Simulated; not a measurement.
# TaTe2Ir, r2SCAN: a self-consistent calculation at fixed positions

Program: an electronic-structure code (development build), plane waves with its own PAW datasets. The cell is a known structure type with other elements put in, then strained and with its atoms displaced. It was generated, and needn't be a real material.

## Input

Lengths are in Å, energies in eV and positions fractional. Keys for the starting density, mixing and convergence are left out.

```yaml
crystal:
  lattice:
    - [3.289582, -0.029372, 0.060453]
    - [-1.670228, 2.92253, 0.009924]
    - [0.164314, 0.126012, 8.887802]
  atoms:
    - { symbol: Ta, position: [0.331106, 0.668541, 0.49831] }
    - { symbol: Te, position: [0.003657, 0.954311, 0.292691] }
    - { symbol: Te, position: [0.97527, 0.943519, 0.708344] }
    - { symbol: Ir, position: [0.967983, 0.005866, 0.958507] }
kpoints:
  mp_grid: { grid: [6, 6, 2], shift: [0.5, 0.0, 0.0] }
magnetization:
  spin_polarized: false
scf:
  occupations: { method: fermi_dirac, width: 0.0798 }
  lower_state_search: "off"
hamiltonian:
  pseudopotentials: { kind: paw }
  xc: r2scan
basis:
  ecutwfc: 500
```

## Result

- Free energy: -35879.6522 eV per cell, -8969.9131 eV per atom (its zero depends on the PAW datasets)
- Energy extrapolated to zero smearing: -35879.6241 eV per cell
- Valence electrons: 62
- k-points at the start of the run: 36
- Spin: not polarised

Electrons near each atom are the smooth valence density's integral over a sphere (radii in Å: Ta 1.40, Te 1.40, Ir 1.40). The spheres may overlap, only waves up to 11 Å⁻¹ are summed, and the values aren't ionic charges.

| Atom | Electrons |
|---|---|
| Ta 1 | 11.63 |
| Te 2 | 14.43 |
| Te 3 | 14.73 |
| Ir 4 | 15.86 |

Long-wave Fourier components of the smooth valence density, as its integral over the cell times exp(-iG·r), in electrons:

| h k l | d, Å | Re | Im |
|---|---|---|---|
| 0 0 1 | 8.881 | -4.28 | 4.01 |
| 0 0 2 | 4.440 | -0.21 | 6.99 |
| 0 0 3 | 2.960 | 13.7 | 6.75 |
| 0 1 0 | 2.907 | 23.8 | 11.0 |
| 1 -1 0 | 2.885 | 23.4 | 3.08 |
| 1 0 0 | 2.839 | 23.9 | -2.38 |
| 0 1 1 | 2.786 | 7.06 | -4.79 |
| 1 -1 1 | 2.759 | 5.84 | 0.71 |
| 1 0 1 | 2.741 | 4.93 | 8.87 |
| 0 1 -1 | 2.739 | 7.67 | -9.13 |
| 1 -1 -1 | 2.729 | 8.54 | -4.38 |
| 1 0 -1 | 2.669 | 8.64 | 4.14 |
| 0 1 2 | 2.464 | -8.06 | 4.10 |
| 1 0 2 | 2.444 | -8.99 | 0.19 |

This state isn't known to be the ground state.
